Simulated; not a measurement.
# Ir4Sb4S4, r2SCAN: a self-consistent calculation at fixed positions

Program: an electronic-structure code (development build), plane waves with its own PAW datasets. The cell matches entry 9001248 of the Crystallography Open Database, at 1.026 times its volume per atom.

## Input

Lengths are in Å, energies in eV and positions fractional. Keys for the starting density, mixing and convergence are left out.

```yaml
crystal:
  lattice:
    - [6.07723137, 0.0, 0.0]
    - [0.0, 6.07723137, 0.0]
    - [0.0, 0.0, 6.07723137]
  atoms:
    - { symbol: Ir, position: [0.9933, 0.2612, 0.0022] }
    - { symbol: Ir, position: [0.0067, 0.7388, 0.5022] }
    - { symbol: Ir, position: [0.5067, 0.2612, 0.5022] }
    - { symbol: Ir, position: [0.4933, 0.7388, 0.0022] }
    - { symbol: Sb, position: [0.3776, 0.6276, 0.3776] }
    - { symbol: Sb, position: [0.6224, 0.3724, 0.8776] }
    - { symbol: Sb, position: [0.1224, 0.6276, 0.8776] }
    - { symbol: Sb, position: [0.8776, 0.3724, 0.3776] }
    - { symbol: S, position: [0.6224, 0.8724, 0.6224] }
    - { symbol: S, position: [0.3776, 0.1276, 0.1224] }
    - { symbol: S, position: [0.8776, 0.8724, 0.1224] }
    - { symbol: S, position: [0.1224, 0.1276, 0.6224] }
kpoints:
  mp_grid: { grid: [3, 3, 3], shift: [0.5, 0.5, 0.5] }
magnetization:
  spin_polarized: false
scf:
  occupations: { method: gaussian, width: 0.0111 }
  lower_state_search: "off"
hamiltonian:
  pseudopotentials: { kind: paw }
  xc: r2scan
basis:
  ecutwfc: 500
```

## Result

- Free energy: -77420.2579 eV per cell, -6451.6882 eV per atom (its zero depends on the PAW datasets)
- Energy extrapolated to zero smearing: -77420.2579 eV per cell
- Valence electrons: 152
- k-points at the start of the run: 8
- Spin: not polarised

Electrons near each atom are the smooth valence density's integral over a sphere (radii in Å: Ir 1.40, Sb 1.40, S 1.32). The spheres may overlap, only waves up to 11 Å⁻¹ are summed, and the values aren't ionic charges.

| Atom | Electrons |
|---|---|
| Ir 1 | 16.28 |
| Ir 2 | 16.28 |
| Ir 3 | 16.28 |
| Ir 4 | 16.28 |
| Sb 5 | 13.46 |
| Sb 6 | 13.46 |
| Sb 7 | 13.46 |
| Sb 8 | 13.46 |
| S 9 | 5.36 |
| S 10 | 5.36 |
| S 11 | 5.36 |
| S 12 | 5.36 |

Long-wave Fourier components of the smooth valence density, as the integral over the cell of the density times exp(-iG·r), in electrons:

| h k l | d, Å | Re | Im |
|---|---|---|---|
| 0 1 0 | 6.077 | -26.4 | 0.00 |
| 1 1 0 | 4.297 | 16.7 | 0.00 |
| 1 -1 0 | 4.297 | -16.7 | 0.00 |
| 1 1 1 | 3.509 | -10.3 | -26.0 |
| 1 1 -1 | 3.509 | 10.3 | -26.0 |
| 1 -1 1 | 3.509 | 10.3 | 26.0 |
| 1 -1 -1 | 3.509 | -10.3 | 26.0 |
| 0 0 2 | 3.039 | 42.1 | 23.9 |
| 0 2 0 | 3.039 | -41.6 | 0.00 |
| 2 0 0 | 3.039 | 41.9 | 0.00 |
| 0 1 2 | 2.718 | -3.47 | -28.4 |
| 0 1 -2 | 2.718 | -3.47 | 28.4 |
| 1 2 0 | 2.718 | -28.8 | 0.00 |
| 1 -2 0 | 2.718 | 28.8 | 0.00 |

This state isn't known to be the ground state.
